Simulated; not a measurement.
# OsMnO2, PBE0: a self-consistent calculation at fixed positions

Program: an electronic-structure code (development build), plane waves with its own PAW datasets. The cell is a known structure type with other elements put in, at an estimated volume. It was generated, and needn't be a real material.

## Input

Lengths are in Å, energies in eV and positions fractional. Keys for the starting density, mixing and convergence are left out.

```yaml
crystal:
  lattice:
    - [0.0, 2.89158836, 0.0]
    - [2.77227456, -1.44579418, 0.0]
    - [1.49062146, 0.0, -5.72256733]
  atoms:
    - { symbol: Os, position: [0.5, 0.0, 0.5], spin: 2.0 }
    - { symbol: Mn, position: [0.0, 0.0, 0.0], spin: -4.5 }
    - { symbol: O, position: [0.416, 0.832, 0.857], spin: 0.0 }
    - { symbol: O, position: [0.584, 0.168, 0.143], spin: 0.0 }
kpoints:
  mp_grid: { grid: [7, 7, 3], shift: [0, 0, 0] }
magnetization:
  spin_polarized: true
scf:
  occupations: { method: gaussian, width: 0.015 }
hamiltonian:
  pseudopotentials: { kind: paw }
  xc: pbe0
basis:
  ecutwfc: 420
```

## Result

- Free energy: -16413.3988 eV per cell, -4103.3497 eV per atom (its zero depends on the PAW datasets)
- Energy extrapolated to zero smearing: -16413.3988 eV per cell
- Valence electrons: 43
- k-points at the start of the run: 44
- Spin: collinear
- Total spin moment of the cell: about -2.5 μB

Electrons near each atom are the smooth valence density's integral over a sphere (radii in Å: Os 1.40, Mn 1.40, O 0.95). The spheres may overlap, only waves up to 11 Å⁻¹ are summed, and the values aren't ionic charges. The spin moments are the program's own, from other spheres that don't overlap.

| Atom | Electrons | Spin moment, μB |
|---|---|---|
| Os 1 | 14.61 | 0.90 |
| Mn 2 | 16.17 | -3.12 |
| O 3 | 5.94 | -0.02 |
| O 4 | 5.94 | -0.02 |

Long-wave Fourier components of the smooth valence density, as its integral over the cell times exp(-iG·r), in electrons:

| h k l | d, Å | Re | Im |
|---|---|---|---|
| 0 0 1 | 5.723 | 6.61 | 0.00 |
| 0 0 2 | 2.861 | 16.8 | 0.00 |
| 0 1 1 | 2.705 | -1.52 | 0.00 |
| 0 1 0 | 2.683 | 21.5 | 0.00 |
| 1 0 0 | 2.546 | -4.99 | 0.00 |
| 1 -1 0 | 2.546 | -4.92 | 0.00 |
| 1 0 1 | 2.437 | 14.7 | 0.00 |
| 1 -1 -1 | 2.437 | 14.7 | 0.00 |
| 0 1 2 | 2.262 | 7.93 | 0.00 |
| 1 0 -1 | 2.229 | 7.85 | 0.00 |
| 1 -1 1 | 2.229 | 7.81 | 0.00 |
| 0 1 -1 | 2.223 | 8.99 | 0.00 |
| 1 0 2 | 2.026 | 6.67 | 0.00 |
| 1 -1 -2 | 2.026 | 6.68 | 0.00 |

This state isn't known to be the ground state.
